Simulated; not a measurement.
# Ba2O6NaOs, LDA: a self-consistent calculation at fixed positions

Program: an electronic-structure code (development build), plane waves with its own PAW datasets. The cell is strained, with displaced atoms. It was generated, and needn't be a real material.

## Input

Lengths are in Å, energies in eV and positions fractional. Keys for the starting density, mixing and convergence are left out.

```yaml
crystal:
  lattice:
    - [-0.089004, 4.234628, 4.273253]
    - [4.131474, -0.04072, 4.224969]
    - [4.190955, 4.245824, -0.1002]
  atoms:
    - { symbol: Ba, position: [0.264527, 0.258381, 0.249464] }
    - { symbol: Ba, position: [0.750176, 0.745507, 0.747522] }
    - { symbol: O, position: [0.783988, 0.22015, 0.220639] }
    - { symbol: O, position: [0.248027, 0.76063, 0.221983] }
    - { symbol: O, position: [0.218585, 0.785805, 0.766678] }
    - { symbol: O, position: [0.771902, 0.20949, 0.787388] }
    - { symbol: O, position: [0.229367, 0.219918, 0.79453] }
    - { symbol: O, position: [0.777128, 0.785801, 0.21672] }
    - { symbol: Na, position: [0.504652, 0.493351, 0.507526] }
    - { symbol: Os, position: [0.000748, 0.988984, 0.011084] }
kpoints:
  mp_grid: { grid: [4, 4, 4], shift: [0.0, 0.5, 0.0] }
magnetization:
  spin_polarized: false
scf:
  occupations: { method: fermi_dirac }
hamiltonian:
  pseudopotentials: { kind: paw }
  xc: lda
basis:
  ecutwfc: 420
```

## Result

- Free energy: -27480.8493 eV per cell, -2748.0849 eV per atom (its zero depends on the PAW datasets)
- Energy extrapolated to zero smearing: -27480.7647 eV per cell
- Valence electrons: 81
- k-points at the start of the run: 32
- Spin: not polarised

Electrons near each atom are the smooth valence density's integral over a sphere (radii in Å: Ba 1.40, O 0.95, Na 1.40, Os 1.40). The spheres may overlap, only waves up to 11 Å⁻¹ are summed, and the values aren't ionic charges.

| Atom | Electrons |
|---|---|
| Ba 1 | 7.30 |
| Ba 2 | 7.30 |
| O 3 | 5.66 |
| O 4 | 5.60 |
| O 5 | 5.64 |
| O 6 | 5.62 |
| O 7 | 5.60 |
| O 8 | 5.68 |
| Na 9 | 8.50 |
| Os 10 | 16.00 |

Long-wave Fourier components of the smooth valence density, as the integral over the cell of the density times exp(-iG·r), in electrons:

| h k l | d, Å | Re | Im |
|---|---|---|---|
| 0 0 1 | 4.978 | 11.0 | -0.52 |
| 1 0 0 | 4.961 | 8.67 | 0.02 |
| 0 1 0 | 4.886 | 10.2 | 0.56 |
| 1 1 1 | 4.824 | 9.66 | 0.04 |
| 1 1 0 | 4.297 | 19.1 | 1.92 |
| 1 0 1 | 4.260 | 18.7 | -0.33 |
| 0 1 1 | 4.204 | 19.1 | -0.11 |
| 1 0 -1 | 3.059 | 14.8 | 0.29 |
| 0 1 -1 | 3.044 | 14.9 | -0.06 |
| 2 1 1 | 3.007 | 13.7 | 0.24 |
| 1 -1 0 | 3.003 | 14.3 | -0.10 |
| 1 1 2 | 2.981 | 13.8 | -2.66 |
| 1 2 1 | 2.954 | 13.9 | 1.88 |
| 1 1 -1 | 2.616 | -0.33 | 0.76 |

This state isn't known to be the ground state.
